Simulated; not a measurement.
# PdHgCl6Rb2, r2SCAN: a self-consistent calculation at fixed positions

Program: an electronic-structure code (development build), plane waves with its own PAW datasets. The cell is a known structure type with other elements put in, at an estimated volume. It was generated, and needn't be a real material.

## Input

Lengths are in Å, energies in eV and positions fractional. Keys for the starting density, mixing and convergence are left out.

```yaml
crystal:
  lattice:
    - [0.0, 7.391137, 0.0]
    - [7.391137, 0.0, 0.0]
    - [3.695569, 3.695569, -5.407106]
  atoms:
    - { symbol: Pd, position: [0.0, 0.0, 0.0] }
    - { symbol: Hg, position: [0.5, 0.5, 0.0] }
    - { symbol: Cl, position: [0.288, 0.288, 0.424] }
    - { symbol: Cl, position: [0.712, 0.712, 0.576] }
    - { symbol: Rb, position: [0.75, 0.25, 0.5] }
    - { symbol: Rb, position: [0.25, 0.75, 0.5] }
    - { symbol: Cl, position: [0.218, 0.218, 0.0] }
    - { symbol: Cl, position: [0.218, 0.782, 0.0] }
    - { symbol: Cl, position: [0.782, 0.782, 0.0] }
    - { symbol: Cl, position: [0.782, 0.218, 0.0] }
kpoints:
  mp_grid: { grid: [3, 3, 4], shift: [0.0, 0.0, 0.0] }
magnetization:
  spin_polarized: false
scf:
  occupations: { method: fermi_dirac }
  lower_state_search: "off"
hamiltonian:
  pseudopotentials: { kind: paw }
  xc: r2scan
total_charge: 1
basis:
  ecutwfc: 500
```

## Result

- Free energy: -33887.2966 eV per cell, -3388.7297 eV per atom (its zero depends on the PAW datasets)
- Energy extrapolated to zero smearing: -33887.1608 eV per cell
- Valence electrons: 97
- k-points at the start of the run: 14
- Spin: not polarised

Electrons near each atom are the smooth valence density's integral over a sphere (radii in Å: Pd 1.40, Hg 1.40, Cl 1.28, Rb 1.40). The spheres may overlap, only waves up to 11 Å⁻¹ are summed, and the values aren't ionic charges.

| Atom | Electrons |
|---|---|
| Pd 1 | 17.33 |
| Hg 2 | 18.59 |
| Cl 3 | 6.22 |
| Cl 4 | 6.22 |
| Rb 5 | 7.41 |
| Rb 6 | 7.41 |
| Cl 7 | 6.20 |
| Cl 8 | 6.20 |
| Cl 9 | 6.20 |
| Cl 10 | 6.20 |

Long-wave Fourier components of the smooth valence density, as its integral over the cell times exp(-iG·r), in electrons:

| h k l | d, Å | Re | Im |
|---|---|---|---|
| 0 1 0 | 6.102 | 0.35 | 0.00 |
| 0 1 1 | 6.102 | 0.35 | 0.00 |
| 1 0 0 | 6.102 | 0.35 | 0.00 |
| 1 0 1 | 6.102 | 0.35 | 0.00 |
| 0 0 1 | 5.407 | 31.4 | 0.00 |
| 1 -1 0 | 5.226 | 30.7 | 0.00 |
| 1 1 1 | 5.226 | 30.7 | 0.00 |
| 1 1 0 | 3.758 | 30.9 | 0.00 |
| 1 -1 1 | 3.758 | 30.9 | 0.00 |
| 1 -1 -1 | 3.758 | 30.9 | 0.00 |
| 1 1 2 | 3.758 | 30.9 | 0.00 |
| 0 2 1 | 3.696 | 30.4 | 0.00 |
| 2 0 1 | 3.696 | 30.4 | 0.00 |
| 0 1 -1 | 3.240 | 7.22 | 0.00 |

This state isn't known to be the ground state.
